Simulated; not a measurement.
# Al8B16Fe16, a composed functional: a self-consistent calculation at fixed positions

Program: an electronic-structure code (development build), plane waves with its own PAW datasets. The cell is a slab in vacuum. It was generated, and needn't be a real material.

## Input

Lengths are in Å, energies in eV and positions fractional. Keys for the starting density, mixing and convergence are left out.

```yaml
crystal:
  lattice:
    - [5.734553, 0.0, 0.0]
    - [0.731982, -2.770426, 0.0]
    - [0.0, 0.0, 35.843746]
  atoms:
    - { symbol: Al, position: [0.98293, 0.033293, 0.017694] }
    - { symbol: Al, position: [0.989813, 0.018409, 0.101202] }
    - { symbol: Al, position: [0.982625, 0.021138, 0.180221] }
    - { symbol: Al, position: [0.976142, 0.026174, 0.262191] }
    - { symbol: Al, position: [0.962403, 0.028121, 0.34599] }
    - { symbol: Al, position: [0.967091, 0.046954, 0.42272] }
    - { symbol: Al, position: [0.962737, 0.051504, 0.503497] }
    - { symbol: Al, position: [0.944611, 0.066797, 0.584475] }
    - { symbol: B, position: [0.547619, 0.219447, 0.020705] }
    - { symbol: B, position: [0.550926, 0.215188, 0.099419] }
    - { symbol: B, position: [0.539463, 0.233079, 0.180955] }
    - { symbol: B, position: [0.540017, 0.250131, 0.26345] }
    - { symbol: B, position: [0.545744, 0.248225, 0.343614] }
    - { symbol: B, position: [0.53436, 0.2695, 0.424884] }
    - { symbol: B, position: [0.5026, 0.258698, 0.504558] }
    - { symbol: B, position: [0.504261, 0.310842, 0.584486] }
    - { symbol: B, position: [0.432206, 0.798055, 0.020435] }
    - { symbol: B, position: [0.429852, 0.777004, 0.101661] }
    - { symbol: B, position: [0.417157, 0.799141, 0.181959] }
    - { symbol: B, position: [0.409345, 0.823046, 0.263505] }
    - { symbol: B, position: [0.407275, 0.830771, 0.34255] }
    - { symbol: B, position: [0.392239, 0.860767, 0.424165] }
    - { symbol: B, position: [0.397708, 0.830956, 0.507047] }
    - { symbol: B, position: [0.40004, 0.829515, 0.584502] }
    - { symbol: Fe, position: [0.288003, 0.377605, 0.062966] }
    - { symbol: Fe, position: [0.280274, 0.366079, 0.139182] }
    - { symbol: Fe, position: [0.257195, 0.383084, 0.222628] }
    - { symbol: Fe, position: [0.266053, 0.392892, 0.302879] }
    - { symbol: Fe, position: [0.276147, 0.366992, 0.384241] }
    - { symbol: Fe, position: [0.239514, 0.40082, 0.466728] }
    - { symbol: Fe, position: [0.253407, 0.422582, 0.545003] }
    - { symbol: Fe, position: [0.232653, 0.408462, 0.627514] }
    - { symbol: Fe, position: [0.693416, 0.650753, 0.059421] }
    - { symbol: Fe, position: [0.684019, 0.655516, 0.139248] }
    - { symbol: Fe, position: [0.673127, 0.676733, 0.22085] }
    - { symbol: Fe, position: [0.682566, 0.669764, 0.302117] }
    - { symbol: Fe, position: [0.669077, 0.68111, 0.381631] }
    - { symbol: Fe, position: [0.66169, 0.72917, 0.465885] }
    - { symbol: Fe, position: [0.64767, 0.718458, 0.546233] }
    - { symbol: Fe, position: [0.643258, 0.754449, 0.625658] }
kpoints:
  mp_grid: { grid: [3, 6, 1], shift: [0.0, 0.5, 0.0] }
magnetization:
  spin_polarized: false
scf:
  occupations: { method: methfessel_paxton, width: 0.1603 }
  lower_state_search: "off"
hamiltonian:
  pseudopotentials: { kind: paw }
  xc:
    exchange: { pbe: { weight: 1.0, kappa: 0.592, mu: 0.1258 } }
    correlation: lyp
basis:
  ecutwfc: 420
```

## Result

- Free energy: -77722.5631 eV per cell, -1943.0641 eV per atom (its zero depends on the PAW datasets)
- Energy extrapolated to zero smearing: -77722.5660 eV per cell
- Valence electrons: 328
- k-points at the start of the run: 9
- Spin: not polarised

Electrons near each atom are the smooth valence density's integral over a sphere (radii in Å: Al 1.40, B 1.15, Fe 1.40). The spheres may overlap, only waves up to 11 Å⁻¹ are summed, and the values aren't ionic charges.

| Atom | Electrons |
|---|---|
| Al 1 | 2.03 |
| Al 2 | 2.50 |
| Al 3 | 2.43 |
| Al 4 | 2.49 |
| Al 5 | 2.49 |
| Al 6 | 2.45 |
| Al 7 | 2.49 |
| Al 8 | 2.38 |
| B 9 | 3.47 |
| B 10 | 3.86 |
| B 11 | 3.71 |
| B 12 | 3.69 |
| B 13 | 3.72 |
| B 14 | 3.59 |
| B 15 | 3.91 |
| B 16 | 3.90 |
| B 17 | 3.44 |
| B 18 | 3.89 |
| B 19 | 3.73 |
| B 20 | 3.70 |
| B 21 | 3.69 |
| B 22 | 3.63 |
| B 23 | 3.93 |
| B 24 | 3.92 |
| Fe 25 | 16.49 |
| Fe 26 | 16.52 |
| Fe 27 | 16.34 |
| Fe 28 | 16.43 |
| Fe 29 | 16.56 |
| Fe 30 | 16.43 |
| Fe 31 | 16.65 |
| Fe 32 | 15.55 |
| Fe 33 | 16.48 |
| Fe 34 | 16.53 |
| Fe 35 | 16.44 |
| Fe 36 | 16.48 |
| Fe 37 | 16.59 |
| Fe 38 | 16.43 |
| Fe 39 | 16.65 |
| Fe 40 | 15.75 |

Long-wave Fourier components of the smooth valence density, as its integral over the cell times exp(-iG·r), in electrons:

| h k l | d, Å | Re | Im |
|---|---|---|---|
| 0 0 1 | 35.844 | -72.9 | -124 |
| 0 0 2 | 17.922 | 31.9 | -57.7 |
| 0 0 3 | 11.948 | -10.5 | 0.10 |
| 0 0 4 | 8.961 | -22.4 | -36.2 |
| 0 0 5 | 7.169 | 5.21 | -19.5 |
| 0 0 6 | 5.974 | -10.8 | 2.45 |
| 1 0 0 | 5.544 | -84.0 | -17.4 |
| 1 0 1 | 5.479 | 14.2 | 41.4 |
| 1 0 -1 | 5.479 | 20.6 | -22.6 |
| 1 0 2 | 5.297 | -13.2 | 12.3 |
| 1 0 -2 | 5.297 | -5.89 | -18.3 |
| 0 0 7 | 5.120 | -21.9 | -17.1 |
| 1 0 3 | 5.029 | 4.49 | 3.89 |
| 1 0 -3 | 5.029 | -0.19 | 1.72 |

This state isn't known to be the ground state.
